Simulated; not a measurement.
# Ga3K5, r2SCAN: a self-consistent calculation at fixed positions

Program: an electronic-structure code (development build), plane waves with its own PAW datasets. The cell is a known structure type with other elements put in, at an estimated volume. It was generated, and needn't be a real material.

## Input

Lengths are in Å, energies in eV and positions fractional. Keys for the starting density, mixing and convergence are left out.

```yaml
crystal:
  lattice:
    - [4.170652, 0.0, 0.0]
    - [0.0, 4.170652, 0.0]
    - [0.0, 0.0, 14.617095]
  atoms:
    - { symbol: Ga, position: [0.5, 0.5, 0.125] }
    - { symbol: Ga, position: [0.5, 0.5, 0.875] }
    - { symbol: K, position: [0.0, 0.0, 0.25] }
    - { symbol: K, position: [0.0, 0.0, 0.75] }
    - { symbol: K, position: [0.0, 0.0, 0.0] }
    - { symbol: K, position: [0.5, 0.5, 0.375] }
    - { symbol: K, position: [0.5, 0.5, 0.625] }
    - { symbol: Ga, position: [0.0, 0.0, 0.5] }
kpoints:
  mp_grid: { grid: [4, 4, 2], shift: [0.5, 0.5, 0.5] }
magnetization:
  spin_polarized: false
scf:
  occupations: { method: fermi_dirac, width: 0.0161 }
  lower_state_search: "off"
hamiltonian:
  pseudopotentials: { kind: paw }
  xc: r2scan
basis:
  ecutwfc: 500
```

## Result

- Free energy: -19080.9795 eV per cell, -2385.1224 eV per atom (its zero depends on the PAW datasets)
- Energy extrapolated to zero smearing: -19080.9720 eV per cell
- Valence electrons: 84
- k-points at the start of the run: 3
- Spin: not polarised

Electrons near each atom are the smooth valence density's integral over a sphere (radii in Å: Ga 1.40, K 1.40). The spheres may overlap, only waves up to 11 Å⁻¹ are summed, and the values aren't ionic charges.

| Atom | Electrons |
|---|---|
| Ga 1 | 11.71 |
| Ga 2 | 11.71 |
| K 3 | 7.85 |
| K 4 | 7.85 |
| K 5 | 7.83 |
| K 6 | 7.87 |
| K 7 | 7.87 |
| Ga 8 | 11.74 |

Long-wave Fourier components of the smooth valence density, as its integral over the cell times exp(-iG·r), in electrons:

| h k l | d, Å | Re | Im |
|---|---|---|---|
| 0 0 1 | 14.617 | 1.72 | 0.00 |
| 0 0 2 | 7.309 | 4.47 | 0.00 |
| 0 0 3 | 4.872 | -10.7 | 0.00 |
| 0 1 0 | 4.171 | -4.24 | 0.00 |
| 1 0 0 | 4.171 | -4.24 | 0.00 |
| 0 1 1 | 4.011 | -10.2 | 0.00 |
| 0 1 -1 | 4.011 | -10.2 | 0.00 |
| 1 0 1 | 4.011 | -10.2 | 0.00 |
| 1 0 -1 | 4.011 | -10.2 | 0.00 |
| 0 0 4 | 3.654 | -3.99 | 0.00 |
| 0 1 2 | 3.622 | 4.23 | 0.00 |
| 0 1 -2 | 3.622 | 4.23 | 0.00 |
| 1 0 2 | 3.622 | 4.23 | 0.00 |
| 1 0 -2 | 3.622 | 4.23 | 0.00 |

This state isn't known to be the ground state.
